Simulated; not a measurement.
# Ba2Au4S4, r2SCAN: a self-consistent calculation at fixed positions

Program: an electronic-structure code (development build), plane waves with its own PAW datasets. The cell is disordered. It was generated, and needn't be a real material.

## Input

Lengths are in Å, energies in eV and positions fractional. Keys for the starting density, mixing and convergence are left out.

```yaml
crystal:
  lattice:
    - [6.359963, -0.395373, -0.782469]
    - [0.578369, 5.830643, -0.59668]
    - [0.78177, 0.123851, 7.225172]
  atoms:
    - { symbol: Ba, position: [0.232787, 0.99366, 0.895528] }
    - { symbol: Ba, position: [0.928785, 0.603506, 0.197801] }
    - { symbol: Au, position: [0.668704, 0.116313, 0.195627] }
    - { symbol: Au, position: [0.398799, 0.799184, 0.353434] }
    - { symbol: Au, position: [0.579719, 0.233621, 0.624578] }
    - { symbol: Au, position: [0.478353, 0.485596, 0.973219] }
    - { symbol: S, position: [0.044162, 0.524422, 0.629534] }
    - { symbol: S, position: [0.332575, 0.343358, 0.341328] }
    - { symbol: S, position: [0.892932, 0.91758, 0.574871] }
    - { symbol: S, position: [0.595335, 0.693511, 0.671942] }
kpoints:
  mp_grid: { grid: [3, 3, 3], shift: [0.5, 0.5, 0.0] }
magnetization:
  spin_polarized: false
scf:
  occupations: { method: gaussian, width: 0.0159 }
  lower_state_search: "off"
hamiltonian:
  pseudopotentials: { kind: paw }
  xc: r2scan
basis:
  ecutwfc: 500
```

## Result

- Free energy: -68207.9275 eV per cell, -6820.7928 eV per atom (its zero depends on the PAW datasets)
- Energy extrapolated to zero smearing: -68207.9268 eV per cell
- Valence electrons: 120
- k-points at the start of the run: 14
- Spin: not polarised

Electrons near each atom are the smooth valence density's integral over a sphere (radii in Å: Ba 1.40, Au 1.40, S 1.32). The spheres may overlap, only waves up to 11 Å⁻¹ are summed, and the values aren't ionic charges.

| Atom | Electrons |
|---|---|
| Ba 1 | 7.32 |
| Ba 2 | 7.33 |
| Au 3 | 17.77 |
| Au 4 | 17.69 |
| Au 5 | 17.69 |
| Au 6 | 17.74 |
| S 7 | 5.05 |
| S 8 | 5.11 |
| S 9 | 5.11 |
| S 10 | 5.10 |

Long-wave Fourier components of the smooth valence density, as its integral over the cell times exp(-iG·r), in electrons:

| h k l | d, Å | Re | Im |
|---|---|---|---|
| 0 0 1 | 7.248 | -4.63 | -11.4 |
| 1 0 0 | 6.412 | -44.0 | 6.62 |
| 0 1 0 | 5.867 | -0.90 | -5.10 |
| 1 0 -1 | 4.832 | -2.59 | -5.09 |
| 1 0 1 | 4.774 | -0.39 | 1.56 |
| 0 1 -1 | 4.731 | -18.8 | 4.81 |
| 1 1 0 | 4.435 | 18.9 | 18.5 |
| 0 1 1 | 4.407 | -1.98 | -12.3 |
| 1 -1 0 | 4.229 | -14.6 | -4.47 |
| 1 1 -1 | 3.894 | 9.63 | -4.56 |
| 1 -1 1 | 3.725 | 32.4 | 17.1 |
| 1 1 1 | 3.681 | 8.60 | 2.48 |
| 0 0 2 | 3.624 | -5.47 | -8.72 |
| 1 -1 -1 | 3.584 | 1.73 | -19.5 |

This state isn't known to be the ground state.
